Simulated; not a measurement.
# Ti4Sm4Pb2, PBE: a self-consistent calculation at fixed positions

Program: an electronic-structure code (development build), plane waves with its own PAW datasets. The cell is a known structure type with other elements put in, at an estimated volume. It was generated, and needn't be a real material.

## Input

Lengths are in Å, energies in eV and positions fractional. Keys for the starting density, mixing and convergence are left out.

```yaml
crystal:
  lattice:
    - [7.88741038, 0.0, 0.0]
    - [0.0, 7.88741038, 0.0]
    - [0.0, 0.0, 3.79622801]
  atoms:
    - { symbol: Ti, position: [0.3745, 0.8745, 0.0] }
    - { symbol: Ti, position: [0.1255, 0.3745, 0.0] }
    - { symbol: Ti, position: [0.6255, 0.1255, 0.0] }
    - { symbol: Ti, position: [0.8745, 0.6255, 0.0] }
    - { symbol: Sm, position: [0.176, 0.676, 0.5] }
    - { symbol: Sm, position: [0.324, 0.176, 0.5] }
    - { symbol: Sm, position: [0.824, 0.324, 0.5] }
    - { symbol: Sm, position: [0.676, 0.824, 0.5] }
    - { symbol: Pb, position: [0.0, 0.0, 0.0] }
    - { symbol: Pb, position: [0.5, 0.5, 0.0] }
kpoints:
  mp_grid: { grid: [3, 3, 5], shift: [0.0, 0.0, 0.0] }
magnetization:
  spin_polarized: true
scf:
  occupations: { method: methfessel_paxton, width: 0.1193 }
hamiltonian:
  pseudopotentials: { kind: paw }
  xc: pbe
basis:
  ecutwfc: 420
```

## Result

- Free energy: -66787.7766 eV per cell, -6678.7777 eV per atom (its zero depends on the PAW datasets)
- Energy extrapolated to zero smearing: -66787.7743 eV per cell
- Valence electrons: 140
- k-points at the start of the run: 23 (the crystal's symmetry wasn't imposed)
- Spin: collinear
- Total spin moment of the cell: about 0.0 μB

Electrons near each atom are the smooth valence density's integral over a sphere (radii in Å: Ti 1.40, Sm 1.40, Pb 1.40). The spheres may overlap, only waves up to 11 Å⁻¹ are summed, and the values aren't ionic charges. The spin moments are the program's own, from other spheres that don't overlap.

| Atom | Electrons | Spin moment, μB |
|---|---|---|
| Ti 1 | 10.88 | 0.19 |
| Ti 2 | 10.88 | -0.19 |
| Ti 3 | 10.88 | 0.19 |
| Ti 4 | 10.88 | -0.19 |
| Sm 5 | 13.94 | -5.59 |
| Sm 6 | 13.94 | 5.59 |
| Sm 7 | 13.94 | -5.59 |
| Sm 8 | 13.94 | 5.59 |
| Pb 9 | 12.15 | 0.00 |
| Pb 10 | 12.15 | 0.00 |

Long-wave Fourier components of the smooth valence density, as its integral over the cell times exp(-iG·r), in electrons:

| h k l | d, Å | Re | Im |
|---|---|---|---|
| 1 1 0 | 5.577 | -7.93 | 0.00 |
| 1 -1 0 | 5.577 | -7.93 | 0.00 |
| 0 2 0 | 3.944 | -7.07 | 0.00 |
| 2 0 0 | 3.944 | -7.07 | 0.00 |
| 0 0 1 | 3.796 | 10.3 | 0.00 |
| 1 2 0 | 3.527 | -5.57 | 0.00 |
| 1 -2 0 | 3.527 | 5.57 | 0.00 |
| 2 1 0 | 3.527 | 5.57 | 0.00 |
| 2 -1 0 | 3.527 | -5.57 | 0.00 |
| 1 1 1 | 3.138 | 8.04 | 0.00 |
| 1 1 -1 | 3.138 | 8.04 | 0.00 |
| 1 -1 1 | 3.138 | 8.04 | 0.00 |
| 1 -1 -1 | 3.138 | 8.04 | 0.00 |
| 2 2 0 | 2.789 | 25.7 | 0.00 |

A later search on this cell and these settings reached a state 4.2 meV per atom lower, so the state above isn't the ground state. An open f shell has many self-consistent states, and a run often ends in a higher one.
